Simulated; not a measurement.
# N, a composed functional: a self-consistent calculation at fixed positions

Program: an electronic-structure code (development build), plane waves with its own PAW datasets. The system is an isolated atom, molecule or cluster in a periodic box.

## Input

Lengths are in Å, energies in eV and positions fractional. Keys for the starting density, mixing and convergence are left out.

```yaml
crystal:
  lattice:
    - [9.402353, 0.0, 0.0]
    - [0.0, 9.247112, 0.0]
    - [0.0, 0.0, 11.430946]
  atoms:
    - { symbol: "N", position: [0.606417, 0.271772, 0.013488] }
kpoints:
  mp_grid: { grid: [1, 1, 1], shift: [0.0, 0.0, 0.0] }
magnetization:
  spin_polarized: false
scf:
  occupations: { method: fermi_dirac, width: 0.0466 }
  lower_state_search: "off"
hamiltonian:
  pseudopotentials: { kind: paw }
  xc:
    exchange: { pbe: { weight: 1.0, kappa: 1.264, mu: 0.2323 } }
    correlation: pbe
basis:
  ecutwfc: 420
```

## Result

- Free energy: -378.2568 eV per cell, -378.2568 eV per atom (its zero depends on the PAW datasets)
- Energy extrapolated to zero smearing: -378.1599 eV per cell
- Valence electrons: 5
- k-points at the start of the run: 1
- Spin: not polarised

Electrons near each atom are the smooth valence density's integral over a sphere (radii in Å: N 1.02). The spheres may overlap, only waves up to 11 Å⁻¹ are summed, and the values aren't ionic charges.

| Atom | Electrons |
|---|---|
| N 1 | 3.99 |

Long-wave Fourier components of the smooth valence density, as its integral over the cell times exp(-iG·r), in electrons:

| h k l | d, Å | Re | Im |
|---|---|---|---|
| 0 0 1 | 11.431 | 4.80 | -0.41 |
| 1 0 0 | 9.402 | -3.72 | 2.94 |
| 0 1 0 | 9.247 | -0.65 | -4.69 |
| 1 0 1 | 7.261 | -3.34 | 3.13 |
| 1 0 -1 | 7.261 | -3.82 | 2.52 |
| 0 1 1 | 7.189 | -1.00 | -4.46 |
| 0 1 -1 | 7.189 | -0.24 | -4.56 |
| 1 1 0 | 6.593 | 3.24 | 3.11 |
| 1 -1 0 | 6.593 | -2.28 | -3.87 |
| 0 0 2 | 5.715 | 4.28 | -0.73 |
| 1 1 1 | 5.711 | 3.37 | 2.73 |
| 1 1 -1 | 5.711 | 2.86 | 3.26 |
| 1 -1 1 | 5.711 | -2.51 | -3.54 |
| 1 -1 -1 | 5.711 | -1.88 | -3.91 |

This state isn't known to be the ground state.
